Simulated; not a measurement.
# NH3, a composed functional: a self-consistent calculation at fixed positions

Program: an electronic-structure code (development build), plane waves with its own PAW datasets. The system is an isolated atom, molecule or cluster in a periodic box.

## Input

Lengths are in Å, energies in eV and positions fractional. Keys for the starting density, mixing and convergence are left out.

```yaml
crystal:
  lattice:
    - [10.901511, 0.0, 0.0]
    - [0.0, 11.414066, 0.0]
    - [0.0, 0.0, 11.195513]
  atoms:
    - { symbol: "N", position: [0.469016362, 0.50343386, 0.495031465] }
    - { symbol: H, position: [0.497199072, 0.567280252, 0.558832909] }
    - { symbol: H, position: [0.546935128, 0.488555105, 0.441167091] }
    - { symbol: H, position: [0.453064872, 0.432719748, 0.540485238] }
kpoints:
  mp_grid: { grid: [1, 1, 1], shift: [0.0, 0.0, 0.0] }
magnetization:
  spin_polarized: false
scf:
  occupations: { method: fermi_dirac }
  lower_state_search: "off"
hamiltonian:
  pseudopotentials: { kind: paw }
  xc: { exchange: rpw86, correlation: pbe }
basis:
  ecutwfc: 420
```

## Result

- Free energy: -437.7829 eV per cell, -109.4457 eV per atom (its zero depends on the PAW datasets)
- Energy extrapolated to zero smearing: -437.7829 eV per cell
- Valence electrons: 8
- k-points at the start of the run: 1
- Spin: not polarised

Electrons near each atom are the smooth valence density's integral over a sphere (radii in Å: N 1.02, H 0.66). The spheres may overlap, only waves up to 11 Å⁻¹ are summed, and the values aren't ionic charges.

| Atom | Electrons |
|---|---|
| N 1 | 5.39 |
| H 2 | 0.88 |
| H 3 | 0.90 |
| H 4 | 1.06 |

Long-wave Fourier components of the smooth valence density, as its integral over the cell times exp(-iG·r), in electrons:

| h k l | d, Å | Re | Im |
|---|---|---|---|
| 0 1 0 | 11.414 | -7.62 | 0.08 |
| 0 0 1 | 11.195 | -7.60 | 0.01 |
| 1 0 0 | 10.902 | -7.53 | -1.08 |
| 0 1 1 | 7.993 | 7.21 | -0.04 |
| 0 1 -1 | 7.993 | 7.28 | -0.10 |
| 1 1 0 | 7.883 | 7.15 | 0.94 |
| 1 -1 0 | 7.883 | 7.19 | 1.11 |
| 1 0 1 | 7.810 | 7.22 | 1.03 |
| 1 0 -1 | 7.810 | 7.10 | 1.07 |
| 1 1 1 | 6.446 | -6.82 | -0.96 |
| 1 1 -1 | 6.446 | -6.79 | -0.88 |
| 1 -1 1 | 6.446 | -6.93 | -1.05 |
| 1 -1 -1 | 6.446 | -6.75 | -1.08 |
| 0 2 0 | 5.707 | 6.59 | -0.14 |

This state isn't known to be the ground state.
